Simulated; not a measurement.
# Fe4C4O12, PBE +U: a self-consistent calculation at fixed positions

Program: an electronic-structure code (development build), plane waves with its own PAW datasets. The cell matches entry 9016640 of the Crystallography Open Database, at 1.028 times its volume per atom.

## Input

Lengths are in Å, energies in eV and positions fractional. Keys for the starting density, mixing and convergence are left out.

```yaml
crystal:
  lattice:
    - [2.35957877, -1.36230856, 10.30086324]
    - [-2.35957877, 1.36229846, 5.15043162]
    - [2.35957877, 4.08690548, 0.0]
  atoms:
    - { symbol: Fe, position: [0.0, 0.0, 0.0] }
    - { symbol: Fe, position: [0.5, 0.0, 0.5] }
    - { symbol: Fe, position: [0.0, 0.5, 0.5] }
    - { symbol: Fe, position: [0.5, 0.5, 0.0] }
    - { symbol: C, position: [0.25, 0.25, 0.0] }
    - { symbol: C, position: [0.75, 0.25, 0.5] }
    - { symbol: C, position: [0.25, 0.75, 0.5] }
    - { symbol: C, position: [0.75, 0.75, 0.0] }
    - { symbol: O, position: [0.38705, 0.9759, 0.13705] }
    - { symbol: O, position: [0.88705, 0.9759, 0.63705] }
    - { symbol: O, position: [0.11295, 0.5241, 0.13705] }
    - { symbol: O, position: [0.61295, 0.5241, 0.63705] }
    - { symbol: O, position: [0.25, 0.25, 0.7259] }
    - { symbol: O, position: [0.75, 0.25, 0.2259] }
    - { symbol: O, position: [0.11295, 0.0241, 0.36295] }
    - { symbol: O, position: [0.61295, 0.0241, 0.86295] }
    - { symbol: O, position: [0.38705, 0.4759, 0.36295] }
    - { symbol: O, position: [0.88705, 0.4759, 0.86295] }
    - { symbol: O, position: [0.25, 0.75, 0.7741] }
    - { symbol: O, position: [0.75, 0.75, 0.2741] }
kpoints:
  mp_grid: { grid: [3, 5, 4], shift: [0.0, 0.0, 0.0] }
magnetization:
  spin_polarized: true
scf:
  occupations: { method: cold, width: 0.0708 }
hamiltonian:
  pseudopotentials: { kind: paw }
  xc: pbe
  hubbard:
    projectors: all-electron-ortho-atomic
    sites: [{ species: Fe, l: d, u_eff: 3.79 }]
basis:
  ecutwfc: 420
```

## Result

- Free energy: -25726.3755 eV per cell, -1286.3188 eV per atom (its zero depends on the PAW datasets)
- Energy extrapolated to zero smearing: -25726.3755 eV per cell
- Valence electrons: 152
- k-points at the start of the run: 31 (the crystal's symmetry wasn't imposed)
- Spin: collinear
- Total spin moment of the cell: about 0.0 μB

Electrons near each atom are the smooth valence density's integral over a sphere (radii in Å: Fe 1.40, C 1.06, O 0.95). The spheres may overlap, only waves up to 11 Å⁻¹ are summed, and the values aren't ionic charges. The spin moments are the program's own, from other spheres that don't overlap.

| Atom | Electrons | Spin moment, μB |
|---|---|---|
| Fe 1 | 15.21 | -3.48 |
| Fe 2 | 15.21 | -3.48 |
| Fe 3 | 15.21 | 3.48 |
| Fe 4 | 15.21 | 3.48 |
| C 5 | 5.88 | 0.00 |
| C 6 | 5.88 | 0.00 |
| C 7 | 5.88 | 0.00 |
| C 8 | 5.88 | 0.00 |
| O 9 | 5.97 | 0.00 |
| O 10 | 5.97 | 0.00 |
| O 11 | 5.97 | 0.00 |
| O 12 | 5.97 | 0.00 |
| O 13 | 5.97 | 0.00 |
| O 14 | 5.97 | 0.00 |
| O 15 | 5.97 | 0.00 |
| O 16 | 5.97 | 0.00 |
| O 17 | 5.97 | 0.00 |
| O 18 | 5.97 | 0.00 |
| O 19 | 5.97 | 0.00 |
| O 20 | 5.97 | 0.00 |

Long-wave Fourier components of the smooth valence density, as its integral over the cell times exp(-iG·r), in electrons:

| h k l | d, Å | Re | Im |
|---|---|---|---|
| 1 0 1 | 3.951 | -0.05 | 0.00 |
| 1 0 -1 | 3.951 | 0.06 | 0.00 |
| 1 1 -1 | 3.613 | 26.0 | 0.00 |
| 2 0 0 | 3.613 | 25.9 | 0.00 |
| 1 1 1 | 3.613 | 26.0 | 0.00 |
| 3 1 -1 | 2.807 | 62.8 | 0.00 |
| 2 2 0 | 2.807 | 62.8 | 0.00 |
| 3 1 1 | 2.807 | 62.8 | 0.00 |
| 4 2 0 | 2.575 | -13.3 | 0.00 |
| 3 2 -1 | 2.465 | 0.35 | 0.00 |
| 3 2 1 | 2.465 | -0.35 | 0.00 |
| 1 -1 1 | 2.360 | 25.8 | 0.00 |
| 0 0 2 | 2.360 | 26.0 | 0.00 |
| 1 -1 -1 | 2.360 | 25.8 | 0.00 |

This state isn't known to be the ground state.
